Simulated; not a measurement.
# IrF5Ba, a composed functional: a self-consistent calculation at fixed positions

Program: an electronic-structure code (development build), plane waves with its own PAW datasets. The cell is a crystal's, with a point defect. It was generated, and needn't be a real material.

## Input

Lengths are in Å, energies in eV and positions fractional. Keys for the starting density, mixing and convergence are left out.

```yaml
crystal:
  lattice:
    - [3.933022, 2.0792, 2.3992]
    - [-4.145586, 2.305293, 2.524169]
    - [0.08952, -4.289659, 2.37828]
  atoms:
    - { symbol: Ir, position: [0.005524, 0.002166, 0.015736] }
    - { symbol: F, position: [0.241386, 0.320842, 0.938142] }
    - { symbol: F, position: [0.954299, 0.255493, 0.324882] }
    - { symbol: F, position: [0.311676, 0.900276, 0.236504] }
    - { symbol: F, position: [0.757645, 0.694211, 0.068786] }
    - { symbol: F, position: [0.068238, 0.764658, 0.675019] }
    - { symbol: Ba, position: [0.511501, 0.499149, 0.503147] }
kpoints:
  mp_grid: { grid: [3, 2, 3], shift: [0, 0, 0] }
magnetization:
  spin_polarized: false
scf:
  occupations: { method: fermi_dirac }
hamiltonian:
  pseudopotentials: { kind: paw }
  xc:
    exchange: pbe
    correlation: pbe
    exx: { coeff: 0.126, omega: 0.18 }
total_charge: -2
basis:
  ecutwfc: 420
```

## Result

The hybrid ran on the mesh above. Its free energy and density were then corrected to a 4×4×4 mesh, by adding the change that a PBE run showed between the two meshes.

- Free energy: -21917.1525 eV per cell, -3131.0218 eV per atom (its zero depends on the PAW datasets)
- Valence electrons: 64
- k-points at the start of the run: 10
- Spin: not polarised

Electrons near each atom are the smooth valence density's integral over a sphere (radii in Å: Ir 1.40, F 0.96, Ba 1.40). The spheres may overlap, only waves up to 11 Å⁻¹ are summed, and the values aren't ionic charges.

| Atom | Electrons |
|---|---|
| Ir 1 | 16.57 |
| F 2 | 6.78 |
| F 3 | 6.80 |
| F 4 | 6.79 |
| F 5 | 6.80 |
| F 6 | 6.76 |
| Ba 7 | 7.38 |

Long-wave Fourier components of the smooth valence density, as its integral over the cell times exp(-iG·r), in electrons:

| h k l | d, Å | Re | Im |
|---|---|---|---|
| 0 1 0 | 5.168 | 8.35 | 3.80 |
| 1 0 0 | 4.893 | 17.7 | -6.68 |
| 0 0 1 | 4.784 | 13.9 | -7.72 |
| 1 -1 0 | 4.032 | 19.2 | -3.10 |
| 0 1 -1 | 3.899 | 15.7 | 5.73 |
| 1 0 -1 | 3.717 | 8.92 | -1.67 |
| 0 1 1 | 3.220 | 8.14 | -4.86 |
| 1 1 0 | 3.212 | 9.36 | -6.27 |
| 1 0 1 | 3.186 | 12.2 | 0.14 |
| 1 -1 1 | 3.118 | 21.3 | 3.89 |
| 1 -1 -1 | 3.050 | 12.5 | -3.01 |
| 1 1 -1 | 2.986 | 11.3 | 0.73 |
| 0 2 0 | 2.584 | -4.11 | 6.45 |
| 1 -2 0 | 2.531 | -15.9 | -0.61 |

This state isn't known to be the ground state.
